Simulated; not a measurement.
# BaTiO3, PBE0: a self-consistent calculation at fixed positions

Program: an electronic-structure code (development build), plane waves with its own PAW datasets. The cell matches entry 9014627 of the Crystallography Open Database, at 1.044 times its volume per atom.

## Input

Lengths are in Å, energies in eV and positions fractional. Keys for the starting density, mixing and convergence are left out.

```yaml
crystal:
  lattice:
    - [-4.03796113, 0.0, 0.0]
    - [0.0, -2.87636004, 2.88619982]
    - [0.0, 2.87636004, 2.88619982]
  atoms:
    - { symbol: Ba, position: [0.0, 0.0, 0.0] }
    - { symbol: Ti, position: [0.5, 0.5143, 0.5143] }
    - { symbol: O, position: [0.0, 0.489, 0.489] }
    - { symbol: O, position: [0.5, 0.99223, 0.50443] }
    - { symbol: O, position: [0.5, 0.50443, 0.99223] }
kpoints:
  mp_grid: { grid: [2, 2, 2], shift: [0, 0, 0] }
magnetization:
  spin_polarized: false
scf:
  occupations: { method: fermi_dirac, width: 0.0142 }
hamiltonian:
  pseudopotentials: { kind: paw }
  xc: pbe0
basis:
  ecutwfc: 420
```

## Result

The hybrid ran on the mesh above. Its free energy and density were then corrected to a 5×5×5 mesh, by adding the change that a PBE run showed between the two meshes.

- Free energy: -10162.8714 eV per cell, -2032.5743 eV per atom (its zero depends on the PAW datasets)
- Valence electrons: 40
- k-points at the start of the run: 6
- Spin: not polarised

Electrons near each atom are the smooth valence density's integral over a sphere (radii in Å: Ba 1.40, Ti 1.40, O 0.95). The spheres may overlap, only waves up to 11 Å⁻¹ are summed, and the values aren't ionic charges.

| Atom | Electrons |
|---|---|
| Ba 1 | 7.39 |
| Ti 2 | 11.42 |
| O 3 | 5.72 |
| O 4 | 5.72 |
| O 5 | 5.72 |

Long-wave Fourier components of the smooth valence density, as its integral over the cell times exp(-iG·r), in electrons:

| h k l | d, Å | Re | Im |
|---|---|---|---|
| 0 0 1 | 4.075 | -8.45 | 0.83 |
| 0 1 0 | 4.075 | -8.45 | 0.83 |
| 1 0 0 | 4.038 | -8.48 | 0.00 |
| 0 1 1 | 2.886 | 5.43 | -0.84 |
| 0 1 -1 | 2.876 | 5.57 | 0.00 |
| 1 0 1 | 2.868 | 5.51 | -1.28 |
| 1 0 -1 | 2.868 | 5.51 | 1.28 |
| 1 1 0 | 2.868 | 5.51 | -1.28 |
| 1 -1 0 | 2.868 | 5.51 | 1.28 |
| 1 1 1 | 2.348 | 7.39 | 1.72 |
| 1 -1 -1 | 2.348 | 7.39 | -1.72 |
| 1 1 -1 | 2.343 | 7.29 | 0.00 |
| 1 -1 1 | 2.343 | 7.29 | 0.00 |
| 0 0 2 | 2.037 | 15.1 | -0.28 |

This state isn't known to be the ground state.
